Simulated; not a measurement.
# GdInH4Pr2, a composed functional +U: a self-consistent calculation at fixed positions

Program: an electronic-structure code (development build), plane waves with its own PAW datasets. The cell is a stack of two films. It was generated, and needn't be a real material.

## Input

Lengths are in Å, energies in eV and positions fractional. Keys for the starting density, mixing and convergence are left out.

```yaml
crystal:
  lattice:
    - [4.013074, 0.046659, -0.034116]
    - [0.046659, 4.03262, 0.057084]
    - [-0.091012, 0.152283, 10.587638]
  atoms:
    - { symbol: Gd, position: [0.275807, 0.084101, 0.082533], spin: 7.0 }
    - { symbol: In, position: [0.816125, 0.561555, 0.24196] }
    - { symbol: H, position: [0.970796, 0.017051, 0.450658] }
    - { symbol: H, position: [0.432693, 0.492059, 0.73768] }
    - { symbol: H, position: [0.467527, 0.478031, 0.459957] }
    - { symbol: H, position: [0.926879, 0.998804, 0.729743] }
    - { symbol: Pr, position: [0.479443, 0.99933, 0.588604], spin: -2.0 }
    - { symbol: Pr, position: [0.965552, 0.504132, 0.873734], spin: 2.0 }
kpoints:
  mp_grid: { grid: [5, 5, 2], shift: [0.0, 0.5, 0.0] }
magnetization:
  spin_polarized: true
scf:
  occupations: { method: fermi_dirac }
hamiltonian:
  pseudopotentials: { kind: paw }
  xc: { exchange: r2scan, correlation: pbesol }
  hubbard:
    projectors: all-electron-ortho-atomic
    sites: [{ species: Pr, l: f, u_eff: 6.29 }]
basis:
  ecutwfc: 500
```

## Result

- Free energy: -28961.0034 eV per cell, -3620.1254 eV per atom (its zero depends on the PAW datasets)
- Energy extrapolated to zero smearing: -28960.9344 eV per cell
- Valence electrons: 61
- k-points at the start of the run: 26
- Spin: collinear
- Total spin moment of the cell: about 9.5 μB

Electrons near each atom are the smooth valence density's integral over a sphere (radii in Å: Gd 1.40, In 1.40, H 0.66, Pr 1.40). The spheres may overlap, only waves up to 11 Å⁻¹ are summed, and the values aren't ionic charges. The spin moments are the program's own, from other spheres that don't overlap.

| Atom | Electrons | Spin moment, μB |
|---|---|---|
| Gd 1 | 15.75 | 7.56 |
| In 2 | 11.29 | 0.01 |
| H 3 | 0.61 | 0.02 |
| H 4 | 0.66 | 0.01 |
| H 5 | 0.63 | 0.01 |
| H 6 | 0.66 | 0.01 |
| Pr 7 | 10.20 | -1.93 |
| Pr 8 | 10.38 | 2.14 |

Long-wave Fourier components of the smooth valence density, as its integral over the cell times exp(-iG·r), in electrons:

| h k l | d, Å | Re | Im |
|---|---|---|---|
| 0 0 1 | 10.583 | 11.5 | -4.53 |
| 0 0 2 | 5.292 | 0.74 | -11.9 |
| 0 1 0 | 4.030 | 2.40 | -2.99 |
| 1 0 0 | 4.012 | 1.67 | -3.43 |
| 0 1 1 | 3.803 | -2.38 | -3.26 |
| 1 0 -1 | 3.773 | 7.96 | -6.77 |
| 0 1 -1 | 3.731 | -2.55 | -6.52 |
| 1 0 1 | 3.730 | 10.9 | -9.62 |
| 0 0 3 | 3.528 | -6.19 | 5.26 |
| 0 1 2 | 3.252 | 10.5 | -25.1 |
| 1 0 -2 | 3.224 | 3.67 | -25.8 |
| 1 0 2 | 3.170 | -17.0 | -0.74 |
| 0 1 -2 | 3.163 | 19.0 | 12.6 |
| 1 1 0 | 2.877 | -19.0 | -13.3 |

This state isn't known to be the ground state. An open f shell has many self-consistent states, and a run often ends in a higher one.
